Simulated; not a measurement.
# H2O2BC2, PBE: a self-consistent calculation at fixed positions

Program: an electronic-structure code (development build), plane waves with its own PAW datasets. The cell is a known structure type with other elements put in, at an estimated volume. It was generated, and needn't be a real material.

## Input

Lengths are in Å, energies in eV and positions fractional. Keys for the starting density, mixing and convergence are left out.

```yaml
crystal:
  lattice:
    - [2.541325, 0.0, 0.0]
    - [-1.270658, 2.200852, 0.0]
    - [0.0, 0.0, 26.723504]
  atoms:
    - { symbol: H, position: [0.66667, 0.33333, 0.38552] }
    - { symbol: O, position: [0.66667, 0.33333, 0.41882] }
    - { symbol: B, position: [0.0, 0.0, 0.45953] }
    - { symbol: O, position: [0.33333, 0.66667, 0.49966] }
    - { symbol: H, position: [0.33333, 0.66667, 0.53303] }
    - { symbol: C, position: [0.0, 0.0, 0.61502] }
    - { symbol: C, position: [0.66667, 0.33333, 0.61502] }
kpoints:
  mp_grid: { grid: [8, 8, 1], shift: [0.0, 0.0, 0.5] }
magnetization:
  spin_polarized: false
scf:
  occupations: { method: fermi_dirac }
  lower_state_search: "off"
hamiltonian:
  pseudopotentials: { kind: paw }
  xc: pbe
basis:
  ecutwfc: 420
```

## Result

- Free energy: -1819.0875 eV per cell, -259.8696 eV per atom (its zero depends on the PAW datasets)
- Energy extrapolated to zero smearing: -1819.0533 eV per cell
- Valence electrons: 25
- k-points at the start of the run: 10
- Spin: not polarised

Electrons near each atom are the smooth valence density's integral over a sphere (radii in Å: H 0.66, O 0.95, B 1.15, C 1.06). The spheres may overlap, only waves up to 11 Å⁻¹ are summed, and the values aren't ionic charges.

| Atom | Electrons |
|---|---|
| H 1 | 1.25 |
| O 2 | 5.96 |
| B 3 | 2.85 |
| O 4 | 5.97 |
| H 5 | 1.25 |
| C 6 | 4.58 |
| C 7 | 4.58 |

Long-wave Fourier components of the smooth valence density, as its integral over the cell times exp(-iG·r), in electrons:

| h k l | d, Å | Re | Im |
|---|---|---|---|
| 0 0 1 | 26.724 | -21.7 | 1.14 |
| 0 0 2 | 13.362 | 13.4 | -0.73 |
| 0 0 3 | 8.908 | -3.91 | -1.66 |
| 0 0 4 | 6.681 | -2.80 | 4.95 |
| 0 0 5 | 5.345 | 4.69 | -7.19 |
| 0 0 6 | 4.454 | -2.23 | 6.84 |
| 0 0 7 | 3.818 | -2.25 | -3.70 |
| 0 0 8 | 3.340 | 6.17 | -0.88 |
| 0 0 9 | 2.969 | -7.93 | 4.82 |
| 0 0 10 | 2.672 | 7.41 | -6.49 |
| 0 0 11 | 2.429 | -5.60 | 5.44 |
| 0 0 12 | 2.227 | 3.72 | -2.47 |
| 0 1 0 | 2.201 | -2.44 | -1.34 |
| 1 0 0 | 2.201 | -2.44 | 1.34 |

This state isn't known to be the ground state.
